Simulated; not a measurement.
# SnB2O6Pd, PBE: a self-consistent calculation at fixed positions

Program: an electronic-structure code (development build), plane waves with its own PAW datasets. The cell is a known structure type with other elements put in, then strained and with its atoms displaced. It was generated, and needn't be a real material.

## Input

Lengths are in Å, energies in eV and positions fractional. Keys for the starting density, mixing and convergence are left out.

```yaml
crystal:
  lattice:
    - [2.386434, 4.009491, 0.073327]
    - [-2.374048, 4.002339, 0.026363]
    - [-2.328522, 1.39258, 4.783855]
  atoms:
    - { symbol: Sn, position: [0.506744, 0.028048, 0.470229] }
    - { symbol: B, position: [0.265446, 0.453666, 0.810893] }
    - { symbol: B, position: [0.738886, 0.541253, 0.196932] }
    - { symbol: O, position: [0.523783, 0.277503, 0.722426] }
    - { symbol: O, position: [0.212273, 0.781552, 0.72718] }
    - { symbol: O, position: [0.986961, 0.492461, 0.728069] }
    - { symbol: O, position: [0.456951, 0.770033, 0.229566] }
    - { symbol: O, position: [0.804524, 0.17098, 0.266243] }
    - { symbol: O, position: [0.013426, 0.478901, 0.296329] }
    - { symbol: Pd, position: [0.988987, 0.01703, 0.993541] }
kpoints:
  mp_grid: { grid: [5, 5, 4], shift: [0.0, 0.5, 0.0] }
magnetization:
  spin_polarized: false
scf:
  occupations: { method: gaussian, width: 0.184 }
  lower_state_search: "off"
hamiltonian:
  pseudopotentials: { kind: paw }
  xc: pbe
basis:
  ecutwfc: 420
```

## Result

- Free energy: -16708.8260 eV per cell, -1670.8826 eV per atom (its zero depends on the PAW datasets)
- Energy extrapolated to zero smearing: -16708.7736 eV per cell
- Valence electrons: 74
- k-points at the start of the run: 51
- Spin: not polarised

Electrons near each atom are the smooth valence density's integral over a sphere (radii in Å: Sn 1.40, B 1.15, O 0.95, Pd 1.40). The spheres may overlap, only waves up to 11 Å⁻¹ are summed, and the values aren't ionic charges.

| Atom | Electrons |
|---|---|
| Sn 1 | 12.45 |
| B 2 | 6.53 |
| B 3 | 5.99 |
| O 4 | 5.93 |
| O 5 | 5.94 |
| O 6 | 5.98 |
| O 7 | 5.95 |
| O 8 | 5.92 |
| O 9 | 6.02 |
| Pd 10 | 17.69 |

Long-wave Fourier components of the smooth valence density, as its integral over the cell times exp(-iG·r), in electrons:

| h k l | d, Å | Re | Im |
|---|---|---|---|
| 0 0 1 | 4.789 | 1.79 | -1.22 |
| 1 0 0 | 3.971 | 6.88 | 0.57 |
| 0 1 1 | 3.926 | 5.87 | -2.64 |
| 1 1 0 | 3.833 | 5.88 | 1.46 |
| 0 1 0 | 3.559 | 12.2 | -3.33 |
| 1 1 1 | 3.536 | 11.3 | -0.77 |
| 1 0 -1 | 3.513 | 10.1 | -1.30 |
| 1 0 1 | 2.742 | 23.7 | 1.79 |
| 0 1 2 | 2.692 | 26.4 | 0.40 |
| 1 1 -1 | 2.641 | 26.3 | -5.37 |
| 0 0 2 | 2.394 | -7.13 | 1.76 |
| 1 -1 -1 | 2.380 | 7.08 | 1.28 |
| 1 1 2 | 2.363 | 0.30 | -2.30 |
| 0 1 -1 | 2.356 | 3.59 | 4.27 |

This state isn't known to be the ground state.
